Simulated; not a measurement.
# H4S4Li4, LDA: a self-consistent calculation at fixed positions

Program: an electronic-structure code (development build), plane waves with its own PAW datasets. The cell is a slab in vacuum. It was generated, and needn't be a real material.

## Input

Lengths are in Å, energies in eV and positions fractional. Keys for the starting density, mixing and convergence are left out.

```yaml
crystal:
  lattice:
    - [8.001223, 0.0, 0.0]
    - [-0.047119, 6.280034, 0.0]
    - [0.0, 0.0, 16.5282462]
  atoms:
    - { symbol: H, position: [0.452925, 0.987502, 0.44623532] }
    - { symbol: H, position: [0.927604, 0.977698, 0.44977409] }
    - { symbol: H, position: [0.996316, 0.504682, 0.47055387] }
    - { symbol: H, position: [0.500854, 0.489224, 0.42461348] }
    - { symbol: S, position: [0.002883, 0.490804, 0.55734607] }
    - { symbol: S, position: [0.501951, 0.500039, 0.57538652] }
    - { symbol: S, position: [0.269637, 0.989796, 0.45019391] }
    - { symbol: S, position: [0.778442, 0.00589, 0.45302975] }
    - { symbol: Li, position: [0.747425, 0.22198, 0.56479919] }
    - { symbol: Li, position: [0.237897, 0.732405, 0.57160085] }
    - { symbol: Li, position: [0.753322, 0.737513, 0.56901273] }
    - { symbol: Li, position: [0.260684, 0.24492, 0.5644614] }
kpoints:
  mp_grid: { grid: [3, 3, 1], shift: [0.5, 0.0, 0.0] }
magnetization:
  spin_polarized: false
scf:
  occupations: { method: fermi_dirac }
hamiltonian:
  pseudopotentials: { kind: paw }
  xc: lda
basis:
  ecutwfc: 420
efield:
  axis: 3
  dipole_correction: true
```

## Result

- Free energy: -4349.3126 eV per cell, -362.4427 eV per atom (its zero depends on the PAW datasets)
- Energy extrapolated to zero smearing: -4349.2708 eV per cell
- Valence electrons: 40
- k-points at the start of the run: 5
- Spin: not polarised

Electrons near each atom are the smooth valence density's integral over a sphere (radii in Å: H 0.66, S 1.32, Li 1.40). The spheres may overlap, only waves up to 11 Å⁻¹ are summed, and the values aren't ionic charges.

| Atom | Electrons |
|---|---|
| H 1 | 0.63 |
| H 2 | 0.89 |
| H 3 | 0.63 |
| H 4 | 0.35 |
| S 5 | 5.40 |
| S 6 | 5.09 |
| S 7 | 5.27 |
| S 8 | 5.57 |
| Li 9 | 2.66 |
| Li 10 | 2.61 |
| Li 11 | 2.59 |
| Li 12 | 2.61 |

Long-wave Fourier components of the smooth valence density, as the integral over the cell of the density times exp(-iG·r), in electrons:

| h k l | d, Å | Re | Im |
|---|---|---|---|
| 0 0 1 | 16.528 | -36.2 | 4.53 |
| 0 0 2 | 8.264 | 26.4 | -7.50 |
| 1 0 0 | 8.001 | 0.21 | 0.10 |
| 1 0 1 | 7.202 | -0.59 | -0.55 |
| 1 0 -1 | 7.202 | -0.52 | 0.27 |
| 0 1 1 | 5.871 | -0.44 | -7.17 |
| 0 1 -1 | 5.871 | -0.49 | 7.27 |
| 1 0 2 | 5.748 | 1.39 | 0.73 |
| 1 0 -2 | 5.748 | 1.31 | -0.26 |
| 0 0 3 | 5.509 | -13.8 | 8.14 |
| 0 1 2 | 5.000 | 1.52 | 12.1 |
| 0 1 -2 | 5.000 | 1.71 | -12.4 |
| 1 -1 0 | 4.958 | -0.20 | 0.35 |
| 1 1 0 | 4.922 | 0.54 | 0.67 |

This state isn't known to be the ground state.
